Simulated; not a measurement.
# ReZr, PBE: a self-consistent calculation at fixed positions

Program: an electronic-structure code (development build), plane waves with its own PAW datasets. The cell is a known structure type with other elements put in, then strained and with its atoms displaced. It was generated, and needn't be a real material.

## Input

Lengths are in Å, energies in eV and positions fractional. Keys for the starting density, mixing and convergence are left out.

```yaml
crystal:
  lattice:
    - [3.061628, 0.0321, 0.060639]
    - [0.0321, 3.167955, 0.017042]
    - [0.060639, 0.017042, 3.26679]
  atoms:
    - { symbol: Re, position: [0.057767, 0.010325, 0.977879] }
    - { symbol: Zr, position: [0.539538, 0.502121, 0.523406] }
kpoints:
  mp_grid: { grid: [6, 6, 6], shift: [0.5, 0.0, 0.0] }
magnetization:
  spin_polarized: false
scf:
  occupations: { method: fermi_dirac }
  lower_state_search: "off"
hamiltonian:
  pseudopotentials: { kind: paw }
  xc: pbe
basis:
  ecutwfc: 420
```

## Result

- Free energy: -15051.7089 eV per cell, -7525.8544 eV per atom (its zero depends on the PAW datasets)
- Energy extrapolated to zero smearing: -15051.6842 eV per cell
- Valence electrons: 27
- k-points at the start of the run: 108
- Spin: not polarised

Electrons near each atom are the smooth valence density's integral over a sphere (radii in Å: Re 1.40, Zr 1.40). The spheres may overlap, only waves up to 11 Å⁻¹ are summed, and the values aren't ionic charges.

| Atom | Electrons |
|---|---|
| Re 1 | 14.00 |
| Zr 2 | 10.69 |

Long-wave Fourier components of the smooth valence density, as its integral over the cell times exp(-iG·r), in electrons:

| h k l | d, Å | Re | Im |
|---|---|---|---|
| 0 0 1 | 3.265 | 2.40 | 2.25 |
| 0 1 0 | 3.167 | 2.35 | -0.49 |
| 1 0 0 | 3.059 | 1.96 | -1.51 |
| 0 1 1 | 2.285 | 9.70 | -0.21 |
| 1 0 1 | 2.276 | 9.31 | -2.82 |
| 0 1 -1 | 2.262 | 9.43 | -0.62 |
| 1 1 0 | 2.223 | 8.72 | -3.29 |
| 1 0 -1 | 2.191 | 8.39 | -2.96 |
| 1 -1 0 | 2.179 | 8.67 | -2.42 |
| 1 1 1 | 1.868 | 1.27 | -0.04 |
| 1 -1 1 | 1.829 | 1.30 | 0.36 |
| 1 1 -1 | 1.809 | 0.58 | -1.65 |
| 1 -1 -1 | 1.795 | 0.79 | -1.29 |
| 0 0 2 | 1.632 | 4.50 | 0.23 |

This state isn't known to be the ground state.
